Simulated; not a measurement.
# Fe3As4S4, r2SCAN: a self-consistent calculation at fixed positions

Program: an electronic-structure code (development build), plane waves with its own PAW datasets. The cell is a crystal's, with a point defect. It was generated, and needn't be a real material.

## Input

Lengths are in Å, energies in eV and positions fractional. Keys for the starting density, mixing and convergence are left out.

```yaml
crystal:
  lattice:
    - [5.801461, 0.022597, 0.026088]
    - [0.022326, 5.721022, 0.006175]
    - [-2.190918, -0.002804, 5.357671]
  atoms:
    - { symbol: Fe, position: [0.231996, 0.026093, 0.26796] }
    - { symbol: Fe, position: [0.751821, 0.981387, 0.688153] }
    - { symbol: Fe, position: [0.702669, 0.514059, 0.205781] }
    - { symbol: As, position: [0.123956, 0.412104, 0.352617] }
    - { symbol: As, position: [0.806894, 0.637692, 0.620753] }
    - { symbol: As, position: [0.14196, 0.143772, 0.868736] }
    - { symbol: As, position: [0.857519, 0.876722, 0.136666] }
    - { symbol: S, position: [0.385203, 0.629109, 0.210886] }
    - { symbol: S, position: [0.705381, 0.366127, 0.861137] }
    - { symbol: S, position: [0.302722, 0.871642, 0.64283] }
    - { symbol: S, position: [0.62438, 0.108869, 0.339968] }
kpoints:
  mp_grid: { grid: [4, 3, 4], shift: [0.5, 0.5, 0.0] }
magnetization:
  spin_polarized: false
scf:
  occupations: { method: gaussian, width: 0.0283 }
  lower_state_search: "off"
hamiltonian:
  pseudopotentials: { kind: paw }
  xc: r2scan
basis:
  ecutwfc: 500
```

## Result

- Free energy: -36537.8042 eV per cell, -3321.6186 eV per atom (its zero depends on the PAW datasets)
- Energy extrapolated to zero smearing: -36537.8031 eV per cell
- Valence electrons: 132
- k-points at the start of the run: 24
- Spin: not polarised

Electrons near each atom are the smooth valence density's integral over a sphere (radii in Å: Fe 1.40, As 1.40, S 1.32). The spheres may overlap, only waves up to 11 Å⁻¹ are summed, and the values aren't ionic charges.

| Atom | Electrons |
|---|---|
| Fe 1 | 16.50 |
| Fe 2 | 16.70 |
| Fe 3 | 16.69 |
| As 4 | 14.09 |
| As 5 | 14.44 |
| As 6 | 14.14 |
| As 7 | 14.27 |
| S 8 | 5.65 |
| S 9 | 5.44 |
| S 10 | 5.30 |
| S 11 | 5.68 |

Long-wave Fourier components of the smooth valence density, as its integral over the cell times exp(-iG·r), in electrons:

| h k l | d, Å | Re | Im |
|---|---|---|---|
| 0 1 0 | 5.721 | 12.6 | 2.92 |
| 1 0 0 | 5.380 | 18.1 | 17.0 |
| 0 0 1 | 5.367 | -4.26 | -17.6 |
| 1 0 -1 | 4.804 | 15.9 | -2.56 |
| 1 1 0 | 3.935 | -17.0 | -15.5 |
| 0 1 1 | 3.918 | 6.53 | 8.36 |
| 0 1 -1 | 3.910 | 6.37 | -18.6 |
| 1 -1 0 | 3.903 | 27.5 | -9.54 |
| 1 1 -1 | 3.688 | 24.2 | -4.61 |
| 1 -1 -1 | 3.669 | 27.3 | -3.47 |
| 1 0 1 | 3.241 | -11.4 | -0.04 |
| 2 0 -1 | 2.874 | 12.2 | -1.48 |
| 1 0 -2 | 2.868 | -39.0 | -8.19 |
| 0 2 0 | 2.860 | 33.1 | -3.56 |

This state isn't known to be the ground state.
